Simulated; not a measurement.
# Se4Er2Rb2, PBE: a self-consistent calculation at fixed positions

Program: an electronic-structure code (development build), plane waves with its own PAW datasets. The cell is strained, with displaced atoms. It was generated, and needn't be a real material.

## Input

Lengths are in Å, energies in eV and positions fractional. Keys for the starting density, mixing and convergence are left out.

```yaml
crystal:
  lattice:
    - [6.255008, 3.76377, -0.006956]
    - [-1.958871, 3.545304, -0.060527]
    - [2.135675, 1.151631, 7.979384]
  atoms:
    - { symbol: Se, position: [0.259325, 0.511487, 0.698769] }
    - { symbol: Se, position: [0.759745, 0.993113, 0.705453] }
    - { symbol: Se, position: [0.23266, 0.990761, 0.309122] }
    - { symbol: Se, position: [0.734182, 0.501841, 0.309332] }
    - { symbol: Er, position: [0.0072, 0.50065, 0.498088] }
    - { symbol: Er, position: [0.502326, 0.019055, 0.497499] }
    - { symbol: Rb, position: [0.000783, 0.982258, 0.998134] }
    - { symbol: Rb, position: [0.506673, 0.524233, 0.995616] }
kpoints:
  mp_grid: { grid: [3, 5, 3], shift: [0.5, 0.5, 0.5] }
magnetization:
  spin_polarized: false
scf:
  occupations: { method: fermi_dirac }
  lower_state_search: "off"
hamiltonian:
  pseudopotentials: { kind: paw }
  xc: pbe
basis:
  ecutwfc: 420
```

## Result

- Free energy: -52595.3470 eV per cell, -6574.4184 eV per atom (its zero depends on the PAW datasets)
- Energy extrapolated to zero smearing: -52594.7712 eV per cell
- Valence electrons: 126
- k-points at the start of the run: 23
- Spin: not polarised

Electrons near each atom are the smooth valence density's integral over a sphere (radii in Å: Se 1.40, Er 1.40, Rb 1.40). The spheres may overlap, only waves up to 11 Å⁻¹ are summed, and the values aren't ionic charges.

| Atom | Electrons |
|---|---|
| Se 1 | 15.09 |
| Se 2 | 15.06 |
| Se 3 | 15.12 |
| Se 4 | 15.10 |
| Er 5 | 19.95 |
| Er 6 | 19.94 |
| Rb 7 | 7.47 |
| Rb 8 | 7.48 |

Long-wave Fourier components of the smooth valence density, as its integral over the cell times exp(-iG·r), in electrons:

| h k l | d, Å | Re | Im |
|---|---|---|---|
| 0 0 1 | 7.979 | -45.1 | 0.47 |
| 1 0 0 | 6.980 | 0.17 | -0.31 |
| 1 0 1 | 6.226 | -0.19 | 1.30 |
| 1 0 -1 | 4.629 | 0.17 | 1.41 |
| 0 1 0 | 4.046 | -0.09 | 1.91 |
| 1 0 2 | 4.000 | -1.08 | -1.10 |
| 0 0 2 | 3.990 | 4.81 | 4.24 |
| 0 1 -1 | 3.652 | 1.27 | 2.45 |
| 2 0 1 | 3.605 | -13.5 | 1.29 |
| 1 1 0 | 3.569 | -16.9 | 2.61 |
| 0 1 1 | 3.567 | 0.04 | 2.50 |
| 2 0 0 | 3.490 | -5.76 | -4.46 |
| 1 -1 0 | 3.436 | -18.5 | -1.01 |
| 1 1 1 | 3.418 | -5.22 | -2.26 |

This state isn't known to be the ground state.
